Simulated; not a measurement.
# As3Zn3Li3, a composed functional: a self-consistent calculation at fixed positions

Program: an electronic-structure code (development build), plane waves with its own PAW datasets. The cell is a known structure type with other elements put in, then strained and with its atoms displaced. It was generated, and needn't be a real material.

## Input

Lengths are in Å, energies in eV and positions fractional. Keys for the starting density, mixing and convergence are left out.

```yaml
crystal:
  lattice:
    - [2.176061, 3.710579, -0.046467]
    - [-2.169334, 3.706695, -0.009222]
    - [-0.081545, -0.070395, 9.211814]
  atoms:
    - { symbol: As, position: [0.0559, 0.96121, 0.011266] }
    - { symbol: Zn, position: [0.961845, 0.093209, 0.32079] }
    - { symbol: Zn, position: [0.928055, 0.966688, 0.721522] }
    - { symbol: Li, position: [0.300381, 0.359947, 0.513319] }
    - { symbol: Zn, position: [0.671285, 0.605127, 0.987506] }
    - { symbol: Li, position: [0.372187, 0.351307, 0.189667] }
    - { symbol: Li, position: [0.378271, 0.339051, 0.845255] }
    - { symbol: As, position: [0.629692, 0.710095, 0.359485] }
    - { symbol: As, position: [0.688925, 0.638735, 0.649138] }
kpoints:
  mp_grid: { grid: [5, 5, 2], shift: [0.0, 0.0, 0.0] }
magnetization:
  spin_polarized: false
scf:
  occupations: { method: fermi_dirac }
  lower_state_search: "off"
hamiltonian:
  pseudopotentials: { kind: paw }
  xc:
    exchange: { pbe: { weight: 1.0, kappa: 1.178, mu: 0.2253 } }
    correlation: pbe
basis:
  ecutwfc: 420
```

## Result

- Free energy: -25181.6108 eV per cell, -2797.9568 eV per atom (its zero depends on the PAW datasets)
- Energy extrapolated to zero smearing: -25181.5690 eV per cell
- Valence electrons: 90
- k-points at the start of the run: 26
- Spin: not polarised

Electrons near each atom are the smooth valence density's integral over a sphere (radii in Å: As 1.40, Zn 1.40, Li 1.40). The spheres may overlap, only waves up to 11 Å⁻¹ are summed, and the values aren't ionic charges.

| Atom | Electrons |
|---|---|
| As 1 | 14.16 |
| Zn 2 | 11.35 |
| Zn 3 | 11.43 |
| Li 4 | 2.69 |
| Zn 5 | 11.35 |
| Li 6 | 2.71 |
| Li 7 | 2.80 |
| As 8 | 14.15 |
| As 9 | 14.19 |

Long-wave Fourier components of the smooth valence density, as the integral over the cell of the density times exp(-iG·r), in electrons:

| h k l | d, Å | Re | Im |
|---|---|---|---|
| 0 0 1 | 9.210 | 1.01 | 1.25 |
| 0 0 2 | 4.605 | 0.07 | 4.63 |
| 1 0 0 | 3.752 | 8.12 | 24.7 |
| 0 1 0 | 3.746 | 6.82 | 20.1 |
| 1 1 0 | 3.708 | 12.7 | -21.7 |
| 1 0 -1 | 3.502 | 12.3 | -9.60 |
| 0 1 1 | 3.479 | -0.29 | -4.62 |
| 0 1 -1 | 3.461 | 9.97 | 1.17 |
| 1 1 -1 | 3.458 | 18.9 | 3.31 |
| 1 0 1 | 3.447 | 2.34 | -6.39 |
| 1 1 1 | 3.422 | 5.02 | 0.71 |
| 0 0 3 | 3.070 | 44.4 | -5.33 |
| 1 0 -2 | 2.941 | -3.24 | -3.62 |
| 0 1 2 | 2.917 | -4.77 | 8.59 |

This state isn't known to be the ground state.
